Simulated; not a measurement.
# EuGaO3, a composed functional: a self-consistent calculation at fixed positions

Program: an electronic-structure code (development build), plane waves with its own PAW datasets. The cell is a known structure type with other elements put in, at an estimated volume. It was generated, and needn't be a real material.

## Input

Lengths are in Å, energies in eV and positions fractional. Keys for the starting density, mixing and convergence are left out.

```yaml
crystal:
  lattice:
    - [4.021216, 0.0, 0.0]
    - [0.0, 4.021216, 0.0]
    - [0.0, 0.0, 4.021216]
  atoms:
    - { symbol: Eu, position: [0.5, 0.5, 0.5], spin: 7.0 }
    - { symbol: Ga, position: [0.0, 0.0, 0.0] }
    - { symbol: O, position: [0.5, 0.0, 0.0] }
    - { symbol: O, position: [0.0, 0.5, 0.0] }
    - { symbol: O, position: [0.0, 0.0, 0.5] }
kpoints:
  mp_grid: { grid: [3, 3, 3], shift: [0, 0, 0] }
magnetization:
  spin_polarized: true
scf:
  occupations: { method: fermi_dirac }
hamiltonian:
  pseudopotentials: { kind: paw }
  xc:
    exchange: pbe
    correlation: pbe
    exx: { coeff: 0.202, omega: 0.148 }
basis:
  ecutwfc: 420
```

## Result

The hybrid ran on the mesh above. Its free energy and density were then corrected to a 5×5×5 mesh, by adding the change that a PBE run showed between the two meshes.

- Free energy: -14256.5677 eV per cell, -2851.3135 eV per atom (its zero depends on the PAW datasets)
- Valence electrons: 48
- Spin: collinear
- Total spin moment of the cell: about 6.0 μB

Electrons near each atom are the smooth valence density's integral over a sphere (radii in Å: Eu 1.40, Ga 1.40, O 0.95). The spheres may overlap, only waves up to 11 Å⁻¹ are summed, and the values aren't ionic charges. The spin moments are the program's own, from other spheres that don't overlap.

| Atom | Electrons | Spin moment, μB |
|---|---|---|
| Eu 1 | 14.25 | 6.17 |
| Ga 2 | 12.65 | 0.00 |
| O 3 | 5.69 | -0.10 |
| O 4 | 5.70 | -0.04 |
| O 5 | 5.69 | -0.10 |

Long-wave Fourier components of the smooth valence density, as the integral over the cell of the density times exp(-iG·r), in electrons:

| h k l | d, Å | Re | Im |
|---|---|---|---|
| 0 0 1 | 4.021 | 3.75 | 0.00 |
| 0 1 0 | 4.021 | 3.71 | 0.00 |
| 1 0 0 | 4.021 | 3.75 | 0.00 |
| 0 1 1 | 2.843 | 13.4 | 0.00 |
| 0 1 -1 | 2.843 | 13.4 | 0.00 |
| 1 0 1 | 2.843 | 13.4 | 0.00 |
| 1 0 -1 | 2.843 | 13.4 | 0.00 |
| 1 1 0 | 2.843 | 13.4 | 0.00 |
| 1 -1 0 | 2.843 | 13.4 | 0.00 |
| 1 1 1 | 2.322 | -10.5 | 0.00 |
| 1 1 -1 | 2.322 | -10.5 | 0.00 |
| 1 -1 1 | 2.322 | -10.5 | 0.00 |
| 1 -1 -1 | 2.322 | -10.5 | 0.00 |
| 0 0 2 | 2.011 | 22.0 | 0.00 |

This state isn't known to be the ground state. The atoms' spin moments are those before the correction to the finer mesh.
